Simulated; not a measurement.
# Re4N8, a composed functional: a self-consistent calculation at fixed positions

Program: an electronic-structure code (development build), plane waves with its own PAW datasets. The cell is strained, with displaced atoms. It was generated, and needn't be a real material.

## Input

Lengths are in Å, energies in eV and positions fractional. Keys for the starting density, mixing and convergence are left out.

```yaml
crystal:
  lattice:
    - [3.764334, 0.045651, -0.060949]
    - [0.080677, 6.485996, -0.118635]
    - [-1.958681, -0.108071, 4.81495]
  atoms:
    - { symbol: Re, position: [0.383354, 0.351548, 0.160897] }
    - { symbol: Re, position: [0.613655, 0.843189, 0.289586] }
    - { symbol: Re, position: [0.636883, 0.660336, 0.765702] }
    - { symbol: Re, position: [0.346645, 0.154506, 0.693623] }
    - { symbol: "N", position: [0.206795, 0.035721, 0.017444] }
    - { symbol: "N", position: [0.825639, 0.518145, 0.477423] }
    - { symbol: "N", position: [0.80501, 0.982163, 0.970836] }
    - { symbol: "N", position: [0.23845, 0.441677, 0.533768] }
    - { symbol: "N", position: [0.294831, 0.619002, 0.019697] }
    - { symbol: "N", position: [0.742237, 0.143154, 0.426861] }
    - { symbol: "N", position: [0.721663, 0.372589, 0.972477] }
    - { symbol: "N", position: [0.281408, 0.850895, 0.545039] }
kpoints:
  mp_grid: { grid: [5, 3, 4], shift: [0.0, 0.0, 0.5] }
magnetization:
  spin_polarized: false
scf:
  occupations: { method: fermi_dirac, width: 0.03 }
  lower_state_search: "off"
hamiltonian:
  pseudopotentials: { kind: paw }
  xc: { exchange: r2scan, correlation: pbesol }
basis:
  ecutwfc: 500
```

## Result

- Free energy: -46657.3416 eV per cell, -3888.1118 eV per atom (its zero depends on the PAW datasets)
- Energy extrapolated to zero smearing: -46657.3394 eV per cell
- Valence electrons: 100
- k-points at the start of the run: 30
- Spin: not polarised

Electrons near each atom are the smooth valence density's integral over a sphere (radii in Å: Re 1.40, N 1.02). The spheres may overlap, only waves up to 11 Å⁻¹ are summed, and the values aren't ionic charges.

| Atom | Electrons |
|---|---|
| Re 1 | 14.40 |
| Re 2 | 13.90 |
| Re 3 | 14.16 |
| Re 4 | 14.05 |
| N 5 | 5.16 |
| N 6 | 5.04 |
| N 7 | 5.07 |
| N 8 | 5.12 |
| N 9 | 5.14 |
| N 10 | 5.01 |
| N 11 | 5.12 |
| N 12 | 5.15 |

Long-wave Fourier components of the smooth valence density, as the integral over the cell of the density times exp(-iG·r), in electrons:

| h k l | d, Å | Re | Im |
|---|---|---|---|
| 0 1 0 | 6.481 | -0.95 | -1.05 |
| 0 0 1 | 4.780 | 0.99 | 1.49 |
| 0 1 -1 | 3.914 | -1.62 | -1.82 |
| 0 1 1 | 3.784 | -2.74 | -3.39 |
| 1 0 -1 | 3.539 | -3.95 | -2.52 |
| 1 0 0 | 3.464 | -23.8 | -0.98 |
| 0 2 0 | 3.241 | -2.11 | 1.11 |
| 1 1 -1 | 3.154 | -3.59 | 6.39 |
| 1 1 0 | 3.066 | -11.2 | -2.05 |
| 1 -1 -1 | 3.061 | -3.72 | -4.00 |
| 1 -1 0 | 3.044 | 13.7 | 0.97 |
| 0 2 -1 | 2.728 | -19.1 | 2.43 |
| 0 2 1 | 2.639 | 22.8 | 0.79 |
| 1 0 -2 | 2.470 | 33.0 | -7.72 |

This state isn't known to be the ground state.
